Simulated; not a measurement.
# As2Zn2Na, a composed functional: a self-consistent calculation at fixed positions

Program: an electronic-structure code (development build), plane waves with its own PAW datasets. The cell is a known structure type with other elements put in, then strained and with its atoms displaced. It was generated, and needn't be a real material.

## Input

Lengths are in Å, energies in eV and positions fractional. Keys for the starting density, mixing and convergence are left out.

```yaml
crystal:
  lattice:
    - [4.050165, 0.001379, -0.019495]
    - [-2.023888, 3.47753, 0.008855]
    - [-0.031895, -0.001686, 6.631356]
  atoms:
    - { symbol: As, position: [0.367959, 0.668316, 0.238827] }
    - { symbol: As, position: [0.691103, 0.35617, 0.775014] }
    - { symbol: Zn, position: [0.29743, 0.611788, 0.617225] }
    - { symbol: Zn, position: [0.677126, 0.311859, 0.354445] }
    - { symbol: Na, position: [0.96366, 0.950606, 0.999131] }
kpoints:
  mp_grid: { grid: [5, 5, 3], shift: [0.5, 0.0, 0.5] }
magnetization:
  spin_polarized: false
scf:
  occupations: { method: fermi_dirac }
  lower_state_search: "off"
hamiltonian:
  pseudopotentials: { kind: paw }
  xc:
    exchange: { pbe: { weight: 1.0, kappa: 1.168, mu: 0.1221 } }
    correlation: { pbe: { weight: 1.0, beta: 0.0408 } }
basis:
  ecutwfc: 420
```

## Result

- Free energy: -17674.4776 eV per cell, -3534.8955 eV per atom (its zero depends on the PAW datasets)
- Energy extrapolated to zero smearing: -17674.4479 eV per cell
- Valence electrons: 63
- k-points at the start of the run: 38
- Spin: not polarised

Electrons near each atom are the smooth valence density's integral over a sphere (radii in Å: As 1.40, Zn 1.40, Na 1.40). The spheres may overlap, only waves up to 11 Å⁻¹ are summed, and the values aren't ionic charges.

| Atom | Electrons |
|---|---|
| As 1 | 14.22 |
| As 2 | 14.08 |
| Zn 3 | 11.34 |
| Zn 4 | 11.38 |
| Na 5 | 8.50 |

Long-wave Fourier components of the smooth valence density, as its integral over the cell times exp(-iG·r), in electrons:

| h k l | d, Å | Re | Im |
|---|---|---|---|
| 0 0 1 | 6.631 | -3.46 | -1.40 |
| 1 0 0 | 3.501 | -11.3 | 3.22 |
| 1 -1 0 | 3.499 | -11.6 | 1.98 |
| 0 1 0 | 3.478 | -15.9 | 0.59 |
| 0 0 2 | 3.316 | -15.3 | 1.64 |
| 1 0 -1 | 3.107 | 15.1 | -0.75 |
| 1 -1 -1 | 3.105 | 3.45 | -3.48 |
| 1 0 1 | 3.085 | 4.17 | 8.48 |
| 1 -1 1 | 3.084 | 19.7 | -2.85 |
| 0 1 -1 | 3.081 | 4.94 | 5.17 |
| 0 1 1 | 3.080 | 18.7 | -0.88 |
| 1 0 -2 | 2.418 | 31.8 | -1.23 |
| 1 -1 -2 | 2.416 | -1.75 | 3.27 |
| 0 1 -2 | 2.401 | 0.66 | 1.12 |

This state isn't known to be the ground state.
